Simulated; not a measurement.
# BaNbO3, ωPBEh: a self-consistent calculation at fixed positions

Program: an electronic-structure code (development build), plane waves with its own PAW datasets. The cell is strained, with displaced atoms. It was generated, and needn't be a real material.

## Input

Lengths are in Å, energies in eV and positions fractional. Keys for the starting density, mixing and convergence are left out.

```yaml
crystal:
  lattice:
    - [4.14051, -0.097596, -0.01782]
    - [-0.097596, 4.006957, 0.114926]
    - [-0.01782, 0.114926, 4.18239]
  atoms:
    - { symbol: Ba, position: [0.532746, 0.436571, 0.488014] }
    - { symbol: Nb, position: [0.993319, 0.999285, 0.989755] }
    - { symbol: O, position: [0.975459, 0.995842, 0.461288] }
    - { symbol: O, position: [0.493027, 0.036461, 0.044258] }
    - { symbol: O, position: [0.014904, 0.500312, 0.992513] }
kpoints:
  mp_grid: { grid: [3, 3, 3], shift: [0, 0, 0] }
magnetization:
  spin_polarized: false
scf:
  occupations: { method: fermi_dirac }
hamiltonian:
  pseudopotentials: { kind: paw }
  xc: wpbeh
basis:
  ecutwfc: 420
```

## Result

The hybrid ran on the mesh above. Its free energy and density were then corrected to a 4×5×4 mesh, by adding the change that a PBE run showed between the two meshes.

- Free energy: -12211.4845 eV per cell, -2442.2969 eV per atom (its zero depends on the PAW datasets)
- Valence electrons: 41
- k-points at the start of the run: 14
- Spin: not polarised

Electrons near each atom are the smooth valence density's integral over a sphere (radii in Å: Ba 1.40, Nb 1.40, O 0.95). The spheres may overlap, only waves up to 11 Å⁻¹ are summed, and the values aren't ionic charges.

| Atom | Electrons |
|---|---|
| Ba 1 | 7.44 |
| Nb 2 | 11.75 |
| O 3 | 5.76 |
| O 4 | 5.77 |
| O 5 | 5.79 |

Long-wave Fourier components of the smooth valence density, as the integral over the cell of the density times exp(-iG·r), in electrons:

| h k l | d, Å | Re | Im |
|---|---|---|---|
| 0 0 1 | 4.177 | 8.53 | -2.34 |
| 1 0 0 | 4.137 | 8.58 | 1.57 |
| 0 1 0 | 3.999 | 8.80 | -3.05 |
| 0 1 1 | 2.973 | 4.69 | -1.64 |
| 1 0 -1 | 2.949 | 5.41 | -2.72 |
| 1 -1 0 | 2.946 | 4.90 | -1.88 |
| 1 0 1 | 2.930 | 5.65 | -0.65 |
| 0 1 -1 | 2.811 | 4.76 | 1.97 |
| 1 1 0 | 2.809 | 4.80 | 2.86 |
| 1 -1 -1 | 2.461 | -7.54 | 0.17 |
| 1 1 1 | 2.370 | -7.47 | 0.35 |
| 1 -1 1 | 2.357 | -7.69 | 0.28 |
| 1 1 -1 | 2.294 | -7.81 | 0.13 |
| 0 0 2 | 2.089 | 13.9 | 0.81 |

This state isn't known to be the ground state.
